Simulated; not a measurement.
# Ba2F2Zn2Sb2, r2SCAN with spin-orbit coupling: a self-consistent calculation at fixed positions

Program: an electronic-structure code (development build), plane waves with its own PAW datasets. The cell matches entry 7203813 of the Crystallography Open Database, at 1.047 times its volume per atom.

## Input

Lengths are in Å, energies in eV and positions fractional. Keys for the starting density, mixing and convergence are left out.

```yaml
crystal:
  lattice:
    - [4.506437, 0.0, 0.0]
    - [0.0, 4.506437, 0.0]
    - [0.0, 0.0, 9.928925]
  atoms:
    - { symbol: Ba, position: [0.75, 0.75, 0.35079] }
    - { symbol: Ba, position: [0.25, 0.25, 0.64921] }
    - { symbol: F, position: [0.25, 0.75, 0.5] }
    - { symbol: F, position: [0.75, 0.25, 0.5] }
    - { symbol: Zn, position: [0.25, 0.75, 0.0] }
    - { symbol: Zn, position: [0.75, 0.25, 0.0] }
    - { symbol: Sb, position: [0.25, 0.25, 0.16604] }
    - { symbol: Sb, position: [0.75, 0.75, 0.83396] }
kpoints:
  mp_grid: { grid: [4, 4, 2], shift: [0.5, 0.5, 0.0] }
magnetization:
  noncollinear: true
  spin_orbit: true
scf:
  occupations: { method: fermi_dirac }
hamiltonian:
  pseudopotentials: { kind: paw_fr }
  xc: r2scan
basis:
  ecutwfc: 500
```

## Result

- Free energy: -33155.3741 eV per cell, -4144.4218 eV per atom (its zero depends on the PAW datasets)
- Energy extrapolated to zero smearing: -33155.3739 eV per cell
- Valence electrons: 88
- k-points at the start of the run: 6
- Spin: spinor wavefunctions, with every site's spin moment under 0.01 μB

Electrons near each atom are the smooth valence density's integral over a sphere (radii in Å: Ba 1.40, F 0.96, Zn 1.40, Sb 1.40). The spheres may overlap, only waves up to 11 Å⁻¹ are summed, and the values aren't ionic charges.

| Atom | Electrons |
|---|---|
| Ba 1 | 7.32 |
| Ba 2 | 7.32 |
| F 3 | 6.72 |
| F 4 | 6.72 |
| Zn 5 | 11.11 |
| Zn 6 | 11.11 |
| Sb 7 | 13.21 |
| Sb 8 | 13.21 |

Long-wave Fourier components of the smooth valence density, as its integral over the cell times exp(-iG·r), in electrons:

| h k l | d, Å | Re | Im |
|---|---|---|---|
| 0 0 1 | 9.929 | 13.1 | 0.00 |
| 0 0 2 | 4.965 | 17.8 | 0.00 |
| 0 1 1 | 4.104 | -10.7 | 0.00 |
| 0 1 -1 | 4.104 | 10.7 | 0.00 |
| 1 0 1 | 4.104 | -10.7 | 0.00 |
| 1 0 -1 | 4.104 | 10.7 | 0.00 |
| 0 1 2 | 3.337 | -24.6 | 0.00 |
| 0 1 -2 | 3.337 | 24.6 | 0.00 |
| 1 0 2 | 3.337 | -24.6 | 0.00 |
| 1 0 -2 | 3.337 | 24.6 | 0.00 |
| 0 0 3 | 3.310 | -5.56 | 0.00 |
| 1 1 0 | 3.187 | 2.57 | 0.00 |
| 1 -1 0 | 3.187 | -2.57 | 0.00 |
| 1 1 1 | 3.034 | 0.90 | 0.00 |

This state isn't known to be the ground state.
